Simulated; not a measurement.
# Au2I6Cs2, a composed functional: a self-consistent calculation at fixed positions

Program: an electronic-structure code (development build), plane waves with its own PAW datasets. The cell is a slab in vacuum. It was generated, and needn't be a real material.

## Input

Lengths are in Å, energies in eV and positions fractional. Keys for the starting density, mixing and convergence are left out.

```yaml
crystal:
  lattice:
    - [8.214276, 0.0, 0.0]
    - [4.444244, -7.538994, 0.0]
    - [0.0, 0.0, 22.60239078]
  atoms:
    - { symbol: Au, position: [0.946868, 0.933583, 0.37606641] }
    - { symbol: Au, position: [0.284705, 0.309742, 0.53410179] }
    - { symbol: I, position: [0.14819, 0.115725, 0.4541643] }
    - { symbol: I, position: [0.944701, 0.480108, 0.62056273] }
    - { symbol: I, position: [0.420944, 0.505335, 0.62393359] }
    - { symbol: I, position: [0.645081, 0.117351, 0.45734975] }
    - { symbol: I, position: [0.428141, 0.997983, 0.61408728] }
    - { symbol: I, position: [0.114228, 0.571998, 0.47289569] }
    - { symbol: Cs, position: [0.628689, 0.629192, 0.44705768] }
    - { symbol: Cs, position: [0.985834, 0.93289, 0.6190821] }
kpoints:
  mp_grid: { grid: [3, 3, 1], shift: [0.0, 0.5, 0.0] }
magnetization:
  spin_polarized: false
scf:
  occupations: { method: fermi_dirac }
  lower_state_search: "off"
hamiltonian:
  pseudopotentials: { kind: paw }
  xc: { exchange: { rpw86: 0.45, rpbe: 0.55 }, correlation: lyp }
efield:
  axis: 3
  dipole_correction: true
basis:
  ecutwfc: 420
```

## Result

- Free energy: -82979.7941 eV per cell, -8297.9794 eV per atom (its zero depends on the PAW datasets)
- Energy extrapolated to zero smearing: -82979.7027 eV per cell
- Valence electrons: 158
- k-points at the start of the run: 5
- Spin: not polarised

Electrons near each atom are the smooth valence density's integral over a sphere (radii in Å: Au 1.40, I 1.40, Cs 1.40). The spheres may overlap, only waves up to 11 Å⁻¹ are summed, and the values aren't ionic charges.

| Atom | Electrons |
|---|---|
| Au 1 | 17.59 |
| Au 2 | 17.75 |
| I 3 | 15.00 |
| I 4 | 14.98 |
| I 5 | 15.00 |
| I 6 | 15.00 |
| I 7 | 15.01 |
| I 8 | 15.18 |
| Cs 9 | 6.64 |
| Cs 10 | 6.65 |

Long-wave Fourier components of the smooth valence density, as the integral over the cell of the density times exp(-iG·r), in electrons:

| h k l | d, Å | Re | Im |
|---|---|---|---|
| 0 0 1 | 22.602 | -132 | 16.3 |
| 0 0 2 | 11.301 | 70.3 | -18.5 |
| 0 1 0 | 7.539 | 4.93 | -16.2 |
| 0 0 3 | 7.534 | -6.27 | 2.89 |
| 1 1 0 | 7.347 | -15.7 | 25.1 |
| 0 1 1 | 7.152 | 1.12 | -3.97 |
| 0 1 -1 | 7.152 | -7.50 | 39.4 |
| 1 0 0 | 7.076 | 13.2 | -24.5 |
| 1 1 1 | 6.987 | 25.5 | -37.5 |
| 1 1 -1 | 6.987 | 8.98 | -6.93 |
| 1 0 1 | 6.753 | 2.53 | 6.84 |
| 1 0 -1 | 6.753 | -22.6 | 40.0 |
| 0 1 2 | 6.272 | -7.51 | 10.5 |
| 0 1 -2 | 6.272 | 5.03 | -52.0 |

This state isn't known to be the ground state.
